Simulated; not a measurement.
# Rb2Cl6V2, PBE: a self-consistent calculation at fixed positions

Program: an electronic-structure code (development build), plane waves with its own PAW datasets. The cell is strained, with displaced atoms. It was generated, and needn't be a real material.

## Input

Lengths are in Å, energies in eV and positions fractional. Keys for the starting density, mixing and convergence are left out.

```yaml
crystal:
  lattice:
    - [6.72667, -0.125767, 0.100422]
    - [-3.472252, 5.981788, -0.079747]
    - [0.08524, -0.028949, 5.971858]
  atoms:
    - { symbol: Rb, position: [0.331269, 0.684539, 0.728977] }
    - { symbol: Rb, position: [0.646257, 0.303522, 0.271181] }
    - { symbol: Cl, position: [0.175533, 0.337032, 0.221582] }
    - { symbol: Cl, position: [0.860889, 0.205454, 0.751319] }
    - { symbol: Cl, position: [0.617923, 0.798536, 0.276297] }
    - { symbol: Cl, position: [0.837699, 0.658573, 0.754458] }
    - { symbol: Cl, position: [0.189193, 0.819659, 0.242555] }
    - { symbol: Cl, position: [0.340122, 0.154914, 0.743] }
    - { symbol: V, position: [0.996926, 0.000265, 0.01559] }
    - { symbol: V, position: [0.972057, 0.99117, 0.510033] }
kpoints:
  mp_grid: { grid: [3, 3, 3], shift: [0.0, 0.5, 0.0] }
magnetization:
  spin_polarized: false
scf:
  occupations: { method: fermi_dirac }
  lower_state_search: "off"
hamiltonian:
  pseudopotentials: { kind: paw }
  xc: pbe
basis:
  ecutwfc: 420
```

## Result

- Free energy: -18848.4857 eV per cell, -1884.8486 eV per atom (its zero depends on the PAW datasets)
- Energy extrapolated to zero smearing: -18848.2485 eV per cell
- Valence electrons: 86
- k-points at the start of the run: 14
- Spin: not polarised

Electrons near each atom are the smooth valence density's integral over a sphere (radii in Å: Rb 1.40, Cl 1.28, V 1.40). The spheres may overlap, only waves up to 11 Å⁻¹ are summed, and the values aren't ionic charges.

| Atom | Electrons |
|---|---|
| Rb 1 | 7.47 |
| Rb 2 | 7.46 |
| Cl 3 | 6.27 |
| Cl 4 | 6.26 |
| Cl 5 | 6.24 |
| Cl 6 | 6.25 |
| Cl 7 | 6.22 |
| Cl 8 | 6.24 |
| V 9 | 11.94 |
| V 10 | 11.92 |

Long-wave Fourier components of the smooth valence density, as its integral over the cell times exp(-iG·r), in electrons:

| h k l | d, Å | Re | Im |
|---|---|---|---|
| 0 0 1 | 5.970 | -1.60 | -0.23 |
| 1 -1 0 | 5.939 | 17.5 | 1.48 |
| 0 1 0 | 5.916 | 20.4 | 0.78 |
| 1 0 0 | 5.754 | 18.8 | -0.58 |
| 1 -1 1 | 4.275 | 1.27 | -1.63 |
| 0 1 -1 | 4.221 | 0.80 | -1.28 |
| 1 0 1 | 4.186 | 2.28 | 0.21 |
| 0 1 1 | 4.183 | -1.31 | -1.96 |
| 1 -1 -1 | 4.148 | 0.42 | -0.42 |
| 1 0 -1 | 4.101 | 2.24 | -5.63 |
| 1 -2 0 | 3.458 | 19.5 | 0.03 |
| 2 -1 0 | 3.361 | 19.3 | 4.20 |
| 1 1 0 | 3.348 | 18.9 | -0.58 |
| 1 -2 1 | 3.022 | -2.76 | -0.47 |

This state isn't known to be the ground state.
